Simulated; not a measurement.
# F6Mn2K2, a composed functional: a self-consistent calculation at fixed positions

Program: an electronic-structure code (development build), plane waves with its own PAW datasets. The cell is a known structure type with other elements put in, at an estimated volume. It was generated, and needn't be a real material.

## Input

Lengths are in Å, energies in eV and positions fractional. Keys for the starting density, mixing and convergence are left out.

```yaml
crystal:
  lattice:
    - [-0.37825, 5.871372, 0.0]
    - [5.874719, 0.0, 0.0]
    - [2.748235, 2.935686, -4.323274]
  atoms:
    - { symbol: F, position: [0.202, 0.239, 0.0] }
    - { symbol: F, position: [0.798, 0.761, 0.0] }
    - { symbol: F, position: [0.7305, 0.2305, 0.539] }
    - { symbol: F, position: [0.2695, 0.7695, 0.461] }
    - { symbol: F, position: [0.72, 0.278, 0.0] }
    - { symbol: F, position: [0.28, 0.722, 0.0] }
    - { symbol: Mn, position: [0.0, 0.5, 0.0], spin: 4.5 }
    - { symbol: K, position: [0.2516, 0.2516, 0.4968] }
    - { symbol: K, position: [0.7484, 0.7484, 0.5032] }
    - { symbol: Mn, position: [0.5, 0.0, 0.0], spin: -4.5 }
kpoints:
  mp_grid: { grid: [4, 4, 4], shift: [0.0, 0.0, 0.0] }
magnetization:
  spin_polarized: true
scf:
  occupations: { method: cold, width: 0.0109 }
hamiltonian:
  pseudopotentials: { kind: paw }
  xc: { exchange: r2scan, correlation: pbe }
basis:
  ecutwfc: 500
```

## Result

- Free energy: -15763.2239 eV per cell, -1576.3224 eV per atom (its zero depends on the PAW datasets)
- Energy extrapolated to zero smearing: -15763.2239 eV per cell
- Valence electrons: 90
- k-points at the start of the run: 36 (the crystal's symmetry wasn't imposed)
- Spin: collinear
- Total spin moment of the cell: about 0.0 μB

Electrons near each atom are the smooth valence density's integral over a sphere (radii in Å: F 0.96, Mn 1.40, K 1.40). The spheres may overlap, only waves up to 11 Å⁻¹ are summed, and the values aren't ionic charges. The spin moments are the program's own, from other spheres that don't overlap.

| Atom | Electrons | Spin moment, μB |
|---|---|---|
| F 1 | 6.77 | 0.02 |
| F 2 | 6.77 | 0.02 |
| F 3 | 6.77 | -0.02 |
| F 4 | 6.77 | -0.02 |
| F 5 | 6.79 | 0.00 |
| F 6 | 6.79 | 0.00 |
| Mn 7 | 14.27 | 4.10 |
| K 8 | 7.82 | 0.00 |
| K 9 | 7.82 | 0.00 |
| Mn 10 | 14.33 | -4.09 |

Long-wave Fourier components of the smooth valence density, as the integral over the cell of the density times exp(-iG·r), in electrons:

| h k l | d, Å | Re | Im |
|---|---|---|---|
| 1 0 0 | 4.857 | -0.30 | 0.00 |
| 1 0 1 | 4.857 | -0.30 | 0.00 |
| 0 1 1 | 4.852 | 0.08 | 0.00 |
| 0 1 0 | 4.852 | 0.08 | 0.00 |
| 0 0 1 | 4.323 | 24.3 | 0.00 |
| 1 -1 0 | 4.289 | -23.4 | 0.00 |
| 1 1 1 | 4.021 | -22.8 | 0.00 |
| 1 -1 -1 | 3.045 | -19.7 | 0.00 |
| 1 -1 1 | 3.045 | -19.7 | 0.00 |
| 1 1 2 | 2.945 | -19.0 | 0.00 |
| 1 1 0 | 2.945 | -19.0 | 0.00 |
| 2 0 1 | 2.936 | 22.1 | 0.00 |
| 0 2 1 | 2.931 | 20.1 | 0.00 |
| 1 0 2 | 2.587 | 5.06 | 0.00 |

This state isn't known to be the ground state.
